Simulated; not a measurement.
# CdTe, PBE0: a self-consistent calculation at fixed positions

Program: an electronic-structure code (development build), plane waves with its own PAW datasets. The cell matches entry 1010536 of the Crystallography Open Database, at 1.033 times its volume per atom.

## Input

Lengths are in Å, energies in eV and positions fractional. Keys for the starting density, mixing and convergence are left out.

```yaml
crystal:
  lattice:
    - [0.0, 3.240132, 3.240132]
    - [3.240132, 0.0, 3.240132]
    - [3.240132, 3.240132, 0.0]
  atoms:
    - { symbol: Cd, position: [0.0, 0.0, 0.0] }
    - { symbol: Te, position: [0.5, 0.5, 0.5] }
kpoints:
  mp_grid: { grid: [3, 3, 3], shift: [0, 0, 0] }
magnetization:
  spin_polarized: false
scf:
  occupations: { method: fermi_dirac, width: 0.0109 }
hamiltonian:
  pseudopotentials: { kind: paw }
  xc: pbe0
basis:
  ecutwfc: 420
```

## Result

The hybrid ran on the mesh above. Its free energy and density were then corrected to a 5×5×5 mesh, by adding the change that a PBE run showed between the two meshes.

- Free energy: -15241.4474 eV per cell, -7620.7237 eV per atom (its zero depends on the PAW datasets)
- Valence electrons: 36
- k-points at the start of the run: 4
- Spin: not polarised

Electrons near each atom are the smooth valence density's integral over a sphere (radii in Å: Cd 1.40, Te 1.40). The spheres may overlap, only waves up to 11 Å⁻¹ are summed, and the values aren't ionic charges.

| Atom | Electrons |
|---|---|
| Cd 1 | 18.41 |
| Te 2 | 14.04 |

Long-wave Fourier components of the smooth valence density, as its integral over the cell times exp(-iG·r), in electrons:

| h k l | d, Å | Re | Im |
|---|---|---|---|
| 0 1 0 | 3.741 | 4.04 | 0.00 |
| 1 0 0 | 3.741 | 4.04 | 0.00 |
| 1 1 1 | 3.741 | 4.04 | 0.00 |
| 0 0 1 | 3.741 | 4.04 | 0.00 |
| 0 1 1 | 3.240 | 24.0 | 0.00 |
| 1 0 1 | 3.240 | 24.0 | 0.00 |
| 1 1 0 | 3.240 | 24.0 | 0.00 |
| 0 1 -1 | 2.291 | 17.9 | 0.00 |
| 1 0 -1 | 2.291 | 17.9 | 0.00 |
| 1 1 2 | 2.291 | 17.9 | 0.00 |
| 1 2 1 | 2.291 | 17.9 | 0.00 |
| 1 -1 0 | 2.291 | 17.9 | 0.00 |
| 2 1 1 | 2.291 | 17.9 | 0.00 |
| 0 1 2 | 1.954 | 3.31 | 0.00 |

This state isn't known to be the ground state.
